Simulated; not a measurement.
# Cu4B2O8, r2SCAN: a self-consistent calculation at fixed positions

Program: an electronic-structure code (development build), plane waves with its own PAW datasets. The cell is a known structure type with other elements put in, at an estimated volume. It was generated, and needn't be a real material.

## Input

Lengths are in Å, energies in eV and positions fractional. Keys for the starting density, mixing and convergence are left out.

```yaml
crystal:
  lattice:
    - [0.0, 5.23178541, 0.0]
    - [5.23178541, 0.0, 0.0]
    - [2.6158927, 2.6158927, -4.39411999]
  atoms:
    - { symbol: Cu, position: [0.875, 0.625, 0.75] }
    - { symbol: Cu, position: [0.375, 0.625, 0.25] }
    - { symbol: Cu, position: [0.375, 0.625, 0.75] }
    - { symbol: Cu, position: [0.375, 0.125, 0.25] }
    - { symbol: B, position: [0.0, 0.0, 0.0] }
    - { symbol: B, position: [0.75, 0.25, 0.5] }
    - { symbol: O, position: [0.6, 0.359, 0.282] }
    - { symbol: O, position: [0.109, 0.368, 0.782] }
    - { symbol: O, position: [0.118, 0.359, 0.282] }
    - { symbol: O, position: [0.109, 0.85, 0.782] }
    - { symbol: O, position: [0.15, 0.891, 0.218] }
    - { symbol: O, position: [0.641, 0.4, 0.718] }
    - { symbol: O, position: [0.632, 0.891, 0.218] }
    - { symbol: O, position: [0.641, 0.882, 0.718] }
kpoints:
  mp_grid: { grid: [4, 4, 4], shift: [0.0, 0.0, 0.5] }
magnetization:
  spin_polarized: false
scf:
  occupations: { method: fermi_dirac, width: 0.0361 }
  lower_state_search: "off"
hamiltonian:
  pseudopotentials: { kind: paw }
  xc: r2scan
basis:
  ecutwfc: 500
```

## Result

- Free energy: -31378.8501 eV per cell, -2241.3464 eV per atom (its zero depends on the PAW datasets)
- Energy extrapolated to zero smearing: -31378.8308 eV per cell
- Valence electrons: 130
- k-points at the start of the run: 11
- Spin: not polarised

Electrons near each atom are the smooth valence density's integral over a sphere (radii in Å: Cu 1.40, B 1.15, O 0.95). The spheres may overlap, only waves up to 11 Å⁻¹ are summed, and the values aren't ionic charges.

| Atom | Electrons |
|---|---|
| Cu 1 | 20.07 |
| Cu 2 | 20.07 |
| Cu 3 | 20.07 |
| Cu 4 | 20.07 |
| B 5 | 3.14 |
| B 6 | 3.14 |
| O 7 | 5.79 |
| O 8 | 5.79 |
| O 9 | 5.79 |
| O 10 | 5.79 |
| O 11 | 5.79 |
| O 12 | 5.79 |
| O 13 | 5.79 |
| O 14 | 5.79 |

Long-wave Fourier components of the smooth valence density, as its integral over the cell times exp(-iG·r), in electrons:

| h k l | d, Å | Re | Im |
|---|---|---|---|
| 0 1 1 | 4.495 | -20.8 | -20.8 |
| 1 0 1 | 4.495 | -20.8 | 20.8 |
| 0 1 0 | 4.495 | -20.8 | 20.8 |
| 1 0 0 | 4.495 | -20.8 | -20.8 |
| 1 1 2 | 2.830 | 1.38 | 0.00 |
| 1 -1 1 | 2.830 | 1.38 | 0.00 |
| 1 -1 -1 | 2.830 | 1.38 | 0.00 |
| 1 1 0 | 2.830 | 1.38 | 0.00 |
| 0 2 1 | 2.616 | 1.70 | 0.00 |
| 2 0 1 | 2.616 | 1.70 | 0.00 |
| 0 1 2 | 2.556 | 23.5 | -23.5 |
| 1 0 2 | 2.556 | 23.5 | 23.5 |
| 0 1 -1 | 2.556 | 23.5 | 23.5 |
| 1 0 -1 | 2.556 | 23.5 | -23.5 |

This state isn't known to be the ground state.
